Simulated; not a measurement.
# F6NdMoBa2O, revPBE: a self-consistent calculation at fixed positions

Program: an electronic-structure code (development build), plane waves with its own PAW datasets. The cell is a crystal's, with a point defect. It was generated, and needn't be a real material.

## Input

Lengths are in Å, energies in eV and positions fractional. Keys for the starting density, mixing and convergence are left out.

```yaml
crystal:
  lattice:
    - [-0.195118, 6.228731, -0.03137]
    - [6.308178, -0.193592, 0.147896]
    - [-3.354458, 3.222656, -4.612557]
  atoms:
    - { symbol: F, position: [0.251366, 0.721517, 0.472878] }
    - { symbol: F, position: [0.705067, 0.266458, 0.549448] }
    - { symbol: F, position: [0.223288, 0.718055, 0.99688] }
    - { symbol: F, position: [0.75881, 0.295307, 0.010587] }
    - { symbol: Nd, position: [0.019137, 0.003686, 0.980334] }
    - { symbol: Mo, position: [0.51846, 0.498459, 0.995888] }
    - { symbol: F, position: [0.288435, 0.220466, 0.991431] }
    - { symbol: F, position: [0.671598, 0.754507, 0.013853] }
    - { symbol: Ba, position: [0.774462, 0.731712, 0.488621] }
    - { symbol: Ba, position: [0.267736, 0.244218, 0.522398] }
    - { symbol: O, position: [0.638041, 0.079651, 0.94906] }
kpoints:
  mp_grid: { grid: [4, 4, 4], shift: [0.5, 0.0, 0.0] }
magnetization:
  spin_polarized: false
scf:
  occupations: { method: fermi_dirac }
  lower_state_search: "off"
hamiltonian:
  pseudopotentials: { kind: paw }
  xc: revpbe
basis:
  ecutwfc: 420
```

## Result

- Free energy: -29637.7879 eV per cell, -2694.3444 eV per atom (its zero depends on the PAW datasets)
- Energy extrapolated to zero smearing: -29637.3520 eV per cell
- Valence electrons: 96
- k-points at the start of the run: 32
- Spin: not polarised

Electrons near each atom are the smooth valence density's integral over a sphere (radii in Å: F 0.96, Nd 1.40, Mo 1.40, Ba 1.40, O 0.95). The spheres may overlap, only waves up to 11 Å⁻¹ are summed, and the values aren't ionic charges.

| Atom | Electrons |
|---|---|
| F 1 | 6.73 |
| F 2 | 6.74 |
| F 3 | 6.71 |
| F 4 | 6.88 |
| Nd 5 | 11.79 |
| Mo 6 | 13.19 |
| F 7 | 6.77 |
| F 8 | 6.83 |
| Ba 9 | 7.53 |
| Ba 10 | 7.39 |
| O 11 | 5.79 |

Long-wave Fourier components of the smooth valence density, as its integral over the cell times exp(-iG·r), in electrons:

| h k l | d, Å | Re | Im |
|---|---|---|---|
| 0 1 -1 | 5.280 | -1.34 | -5.62 |
| 1 0 1 | 5.137 | -7.40 | 3.19 |
| 1 0 0 | 5.111 | -9.08 | 3.49 |
| 0 1 0 | 5.058 | 0.01 | -2.75 |
| 1 -1 1 | 4.567 | 14.9 | 2.18 |
| 0 0 1 | 4.519 | 26.5 | 3.94 |
| 1 1 0 | 4.293 | 19.1 | 3.32 |
| 1 -1 2 | 3.274 | 7.06 | -2.92 |
| 1 1 -1 | 3.156 | 12.6 | -3.13 |
| 1 -1 0 | 3.154 | 6.34 | -3.28 |
| 0 2 -1 | 3.147 | 14.2 | -4.00 |
| 2 0 1 | 3.110 | 14.3 | -9.93 |
| 1 1 1 | 3.071 | 8.17 | -0.77 |
| 1 -2 2 | 2.781 | 3.15 | -1.45 |

This state isn't known to be the ground state.
